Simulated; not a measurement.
# Ca2Sb2Cd2, PBE: a self-consistent calculation at fixed positions

Program: an electronic-structure code (development build), plane waves with its own PAW datasets. The cell is a known structure type with other elements put in, then strained and with its atoms displaced. It was generated, and needn't be a real material.

## Input

Lengths are in Å, energies in eV and positions fractional. Keys for the starting density, mixing and convergence are left out.

```yaml
crystal:
  lattice:
    - [4.568096, -0.012872, -0.036994]
    - [-2.295196, 4.17311, -0.023962]
    - [-0.067705, -0.089727, 8.542732]
  atoms:
    - { symbol: Ca, position: [0.019943, 0.061539, 0.004271] }
    - { symbol: Ca, position: [0.025009, 0.977595, 0.500563] }
    - { symbol: Sb, position: [0.334829, 0.716584, 0.734116] }
    - { symbol: Sb, position: [0.671046, 0.360939, 0.22861] }
    - { symbol: Cd, position: [0.316344, 0.595676, 0.265494] }
    - { symbol: Cd, position: [0.705956, 0.33926, 0.735058] }
kpoints:
  mp_grid: { grid: [5, 4, 2], shift: [0.0, 0.0, 0.5] }
magnetization:
  spin_polarized: false
scf:
  occupations: { method: fermi_dirac }
  lower_state_search: "off"
hamiltonian:
  pseudopotentials: { kind: paw }
  xc: pbe
basis:
  ecutwfc: 420
```

## Result

- Free energy: -33112.7909 eV per cell, -5518.7985 eV per atom (its zero depends on the PAW datasets)
- Energy extrapolated to zero smearing: -33112.7209 eV per cell
- Valence electrons: 90
- k-points at the start of the run: 20
- Spin: not polarised

Electrons near each atom are the smooth valence density's integral over a sphere (radii in Å: Ca 1.40, Sb 1.40, Cd 1.40). The spheres may overlap, only waves up to 11 Å⁻¹ are summed, and the values aren't ionic charges.

| Atom | Electrons |
|---|---|
| Ca 1 | 8.41 |
| Ca 2 | 8.44 |
| Sb 3 | 13.29 |
| Sb 4 | 13.35 |
| Cd 5 | 19.04 |
| Cd 6 | 18.96 |

Long-wave Fourier components of the smooth valence density, as its integral over the cell times exp(-iG·r), in electrons:

| h k l | d, Å | Re | Im |
|---|---|---|---|
| 0 0 1 | 8.540 | -3.15 | -0.15 |
| 0 0 2 | 4.270 | -39.4 | -5.57 |
| 0 1 0 | 4.166 | -17.8 | -3.79 |
| 1 -1 0 | 4.015 | -12.4 | 0.76 |
| 1 0 0 | 3.996 | -7.92 | -0.99 |
| 0 1 -1 | 3.775 | -2.35 | -14.0 |
| 0 1 1 | 3.714 | 4.09 | 3.62 |
| 1 0 -1 | 3.653 | 11.2 | 0.81 |
| 1 -1 -1 | 3.639 | -8.02 | 12.5 |
| 1 -1 1 | 3.628 | 11.0 | -9.99 |
| 1 0 1 | 3.586 | -9.47 | 3.74 |
| 0 1 -2 | 3.013 | 39.8 | -0.27 |
| 1 0 -2 | 2.953 | 22.8 | -3.51 |
| 0 1 2 | 2.951 | 31.6 | 1.21 |

This state isn't known to be the ground state.
